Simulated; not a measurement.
# MoKRb2F6, r2SCAN: a self-consistent calculation at fixed positions

Program: an electronic-structure code (development build), plane waves with its own PAW datasets. The cell is strained, with displaced atoms. It was generated, and needn't be a real material.

## Input

Lengths are in Å, energies in eV and positions fractional. Keys for the starting density, mixing and convergence are left out.

```yaml
crystal:
  lattice:
    - [-0.142072, 4.700991, 4.719218]
    - [4.48638, 0.110663, 4.466483]
    - [4.415323, 4.377199, 0.18172]
  atoms:
    - { symbol: Mo, position: [0.986782, 0.005683, 0.992557] }
    - { symbol: K, position: [0.513067, 0.476551, 0.511755] }
    - { symbol: Rb, position: [0.194908, 0.268441, 0.299427] }
    - { symbol: Rb, position: [0.708883, 0.799341, 0.721895] }
    - { symbol: F, position: [0.781901, 0.259866, 0.173222] }
    - { symbol: F, position: [0.23114, 0.755607, 0.228012] }
    - { symbol: F, position: [0.219357, 0.777001, 0.786043] }
    - { symbol: F, position: [0.756365, 0.21901, 0.799559] }
    - { symbol: F, position: [0.199705, 0.193107, 0.78105] }
    - { symbol: F, position: [0.764056, 0.762947, 0.210681] }
kpoints:
  mp_grid: { grid: [4, 4, 4], shift: [0.0, 0.5, 0.0] }
magnetization:
  spin_polarized: false
scf:
  occupations: { method: fermi_dirac, width: 0.0427 }
  lower_state_search: "off"
hamiltonian:
  pseudopotentials: { kind: paw }
  xc: r2scan
basis:
  ecutwfc: 500
```

## Result

- Free energy: -17933.1104 eV per cell, -1793.3110 eV per atom (its zero depends on the PAW datasets)
- Energy extrapolated to zero smearing: -17933.0510 eV per cell
- Valence electrons: 83
- k-points at the start of the run: 32
- Spin: not polarised

Electrons near each atom are the smooth valence density's integral over a sphere (radii in Å: Mo 1.40, K 1.40, Rb 1.40, F 0.96). The spheres may overlap, only waves up to 11 Å⁻¹ are summed, and the values aren't ionic charges.

| Atom | Electrons |
|---|---|
| Mo 1 | 13.40 |
| K 2 | 7.93 |
| Rb 3 | 7.45 |
| Rb 4 | 7.44 |
| F 5 | 6.77 |
| F 6 | 6.72 |
| F 7 | 6.77 |
| F 8 | 6.80 |
| F 9 | 6.84 |
| F 10 | 6.74 |

Long-wave Fourier components of the smooth valence density, as its integral over the cell times exp(-iG·r), in electrons:

| h k l | d, Å | Re | Im |
|---|---|---|---|
| 1 0 0 | 5.474 | 10.9 | 2.03 |
| 1 1 1 | 5.251 | 13.0 | 1.95 |
| 0 1 0 | 5.079 | 10.2 | -1.10 |
| 0 0 1 | 4.972 | 10.9 | 1.47 |
| 0 1 1 | 4.518 | 19.0 | 5.81 |
| 1 1 0 | 4.486 | 19.1 | -3.04 |
| 1 0 1 | 4.465 | 18.1 | 1.43 |
| 2 1 1 | 3.328 | 13.4 | -0.84 |
| 1 -1 0 | 3.252 | 10.6 | 3.21 |
| 1 0 -1 | 3.203 | 12.7 | 5.22 |
| 1 2 1 | 3.164 | 13.0 | -2.21 |
| 1 1 2 | 3.105 | 12.0 | 2.92 |
| 0 1 -1 | 3.023 | 10.3 | -6.08 |
| 2 0 1 | 2.810 | 1.81 | 3.86 |

This state isn't known to be the ground state.
